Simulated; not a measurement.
# CePt2, r2SCAN: a self-consistent calculation at fixed positions

Program: an electronic-structure code (development build), plane waves with its own PAW datasets. The cell is a crystal's, with a point defect. It was generated, and needn't be a real material.

## Input

Lengths are in Å, energies in eV and positions fractional. Keys for the starting density, mixing and convergence are left out.

```yaml
crystal:
  lattice:
    - [4.174017, 0.049012, -0.043082]
    - [0.049012, 4.204674, -0.035488]
    - [-0.043082, -0.035488, 4.2294]
  atoms:
    - { symbol: Ce, position: [0.013329, 0.047527, 0.008074] }
    - { symbol: Pt, position: [0.425271, 0.012429, 0.465633] }
    - { symbol: Pt, position: [0.465801, 0.461259, 0.922411] }
kpoints:
  mp_grid: { grid: [4, 4, 4], shift: [0.0, 0.0, 0.0] }
magnetization:
  spin_polarized: true
scf:
  occupations: { method: methfessel_paxton, width: 0.1334 }
hamiltonian:
  pseudopotentials: { kind: paw }
  xc: r2scan
basis:
  ecutwfc: 500
```

## Result

- Free energy: -31665.0427 eV per cell, -10555.0142 eV per atom (its zero depends on the PAW datasets)
- Energy extrapolated to zero smearing: -31665.0417 eV per cell
- Valence electrons: 48
- k-points at the start of the run: 36
- Spin: collinear
- Total spin moment of the cell: about 0.7 μB

Electrons near each atom are the smooth valence density's integral over a sphere (radii in Å: Ce 1.40, Pt 1.40). The spheres may overlap, only waves up to 11 Å⁻¹ are summed, and the values aren't ionic charges. The spin moments are the program's own, from other spheres that don't overlap.

| Atom | Electrons | Spin moment, μB |
|---|---|---|
| Ce 1 | 9.52 | 0.68 |
| Pt 2 | 17.04 | -0.04 |
| Pt 3 | 17.02 | -0.03 |

Long-wave Fourier components of the smooth valence density, as the integral over the cell of the density times exp(-iG·r), in electrons:

| h k l | d, Å | Re | Im |
|---|---|---|---|
| 0 0 1 | 4.228 | 5.75 | 3.10 |
| 0 1 0 | 4.203 | 7.06 | -6.52 |
| 1 0 0 | 4.173 | -18.8 | -9.87 |
| 0 1 -1 | 3.006 | -16.5 | 4.60 |
| 1 0 -1 | 3.000 | 4.58 | 5.47 |
| 1 1 0 | 2.996 | 3.91 | -1.07 |
| 0 1 1 | 2.957 | -14.3 | -10.2 |
| 1 0 1 | 2.940 | 4.42 | -0.69 |
| 1 -1 0 | 2.928 | 5.86 | -5.01 |
| 1 1 -1 | 2.475 | 20.4 | 0.36 |
| 1 1 1 | 2.415 | 14.6 | 10.6 |
| 1 -1 -1 | 2.410 | 18.2 | -0.60 |
| 1 -1 1 | 2.404 | 16.5 | 10.1 |
| 0 0 2 | 2.114 | 12.3 | 8.59 |

This state isn't known to be the ground state. An open f shell has many self-consistent states, and a run often ends in a higher one.
